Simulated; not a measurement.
# Si2Se4, PBE: a self-consistent calculation at fixed positions

Program: an electronic-structure code (development build), plane waves with its own PAW datasets. The cell is strained, with displaced atoms. It was generated, and needn't be a real material.

## Input

Lengths are in Å, energies in eV and positions fractional. Keys for the starting density, mixing and convergence are left out.

```yaml
crystal:
  lattice:
    - [-0.022751, 0.036847, 5.94947]
    - [4.823551, -2.938927, 2.937051]
    - [4.880886, 2.994677, -2.974647]
  atoms:
    - { symbol: Si, position: [0.287468, 0.986458, 0.020008] }
    - { symbol: Si, position: [0.751275, 0.971968, 0.000712] }
    - { symbol: Se, position: [0.215311, 0.926465, 0.375664] }
    - { symbol: Se, position: [0.798823, 0.091196, 0.693908] }
    - { symbol: Se, position: [0.277602, 0.319539, 0.944051] }
    - { symbol: Se, position: [0.65942, 0.677165, 0.088576] }
kpoints:
  mp_grid: { grid: [4, 4, 4], shift: [0.5, 0.5, 0.5] }
magnetization:
  spin_polarized: false
scf:
  occupations: { method: fermi_dirac }
  lower_state_search: "off"
hamiltonian:
  pseudopotentials: { kind: paw }
  xc: pbe
basis:
  ecutwfc: 420
```

## Result

- Free energy: -23148.4757 eV per cell, -3858.0793 eV per atom (its zero depends on the PAW datasets)
- Energy extrapolated to zero smearing: -23148.4756 eV per cell
- Valence electrons: 72
- k-points at the start of the run: 32
- Spin: not polarised

Electrons near each atom are the smooth valence density's integral over a sphere (radii in Å: Si 1.40, Se 1.40). The spheres may overlap, only waves up to 11 Å⁻¹ are summed, and the values aren't ionic charges.

| Atom | Electrons |
|---|---|
| Si 1 | 4.35 |
| Si 2 | 3.52 |
| Se 3 | 14.91 |
| Se 4 | 15.15 |
| Se 5 | 15.22 |
| Se 6 | 15.44 |

Long-wave Fourier components of the smooth valence density, as its integral over the cell times exp(-iG·r), in electrons:

| h k l | d, Å | Re | Im |
|---|---|---|---|
| 0 0 1 | 5.111 | 14.9 | 0.36 |
| 1 0 -1 | 5.090 | -1.32 | -2.77 |
| 0 1 0 | 5.059 | 16.8 | -0.85 |
| 1 1 0 | 5.054 | 0.14 | -5.86 |
| 0 1 1 | 4.852 | 3.52 | 0.48 |
| 1 0 0 | 4.241 | -2.97 | -2.17 |
| 1 1 -1 | 4.188 | -2.01 | -1.74 |
| 1 1 1 | 3.197 | -42.7 | 4.66 |
| 1 0 -2 | 3.192 | -40.6 | -17.1 |
| 1 -1 -1 | 3.189 | 40.9 | 10.8 |
| 1 2 0 | 3.149 | 41.7 | 1.27 |
| 0 1 -1 | 2.985 | -33.5 | -4.64 |
| 2 1 -1 | 2.974 | 38.9 | 12.4 |
| 0 1 2 | 2.858 | -4.21 | 6.37 |

This state isn't known to be the ground state.
